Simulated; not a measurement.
# HgY, a composed functional: a self-consistent calculation at fixed positions

Program: an electronic-structure code (development build), plane waves with its own PAW datasets. The cell is a known structure type with other elements put in, then strained and with its atoms displaced. It was generated, and needn't be a real material.

## Input

Lengths are in Å, energies in eV and positions fractional. Keys for the starting density, mixing and convergence are left out.

```yaml
crystal:
  lattice:
    - [3.693074, -0.089115, -0.08285]
    - [-0.089115, 3.749711, 0.030108]
    - [-0.08285, 0.030108, 3.699743]
  atoms:
    - { symbol: Hg, position: [0.034463, 0.967264, 0.924315] }
    - { symbol: "Y", position: [0.424339, 0.512568, 0.501258] }
kpoints:
  mp_grid: { grid: [5, 5, 5], shift: [0.5, 0.0, 0.5] }
magnetization:
  spin_polarized: false
scf:
  occupations: { method: fermi_dirac }
  lower_state_search: "off"
hamiltonian:
  pseudopotentials: { kind: paw }
  xc: { exchange: { rpbe: 0.81, pbe: 0.19 }, correlation: pbesol }
basis:
  ecutwfc: 420
```

## Result

- Free energy: -17703.4351 eV per cell, -8851.7175 eV per atom (its zero depends on the PAW datasets)
- Energy extrapolated to zero smearing: -17703.4050 eV per cell
- Valence electrons: 31
- k-points at the start of the run: 63
- Spin: not polarised

Electrons near each atom are the smooth valence density's integral over a sphere (radii in Å: Hg 1.40, Y 1.40). The spheres may overlap, only waves up to 11 Å⁻¹ are summed, and the values aren't ionic charges.

| Atom | Electrons |
|---|---|
| Hg 1 | 18.75 |
| Y 2 | 8.88 |

Long-wave Fourier components of the smooth valence density, as its integral over the cell times exp(-iG·r), in electrons:

| h k l | d, Å | Re | Im |
|---|---|---|---|
| 0 1 0 | 3.746 | 7.84 | 3.52 |
| 0 0 1 | 3.697 | 6.47 | 6.73 |
| 1 0 0 | 3.687 | 8.48 | -6.10 |
| 1 -1 0 | 2.692 | 14.2 | -2.24 |
| 1 0 -1 | 2.670 | 12.6 | -5.07 |
| 0 1 1 | 2.651 | 13.1 | 6.59 |
| 0 1 -1 | 2.612 | 14.9 | -3.23 |
| 1 1 0 | 2.568 | 14.7 | 1.53 |
| 1 0 1 | 2.555 | 14.1 | 4.65 |
| 1 -1 -1 | 2.222 | 2.54 | -8.89 |
| 1 -1 1 | 2.133 | 5.62 | -1.26 |
| 1 1 -1 | 2.130 | 4.42 | -5.23 |
| 1 1 1 | 2.089 | 4.40 | 2.46 |
| 0 2 0 | 1.873 | 8.76 | 2.38 |

This state isn't known to be the ground state.
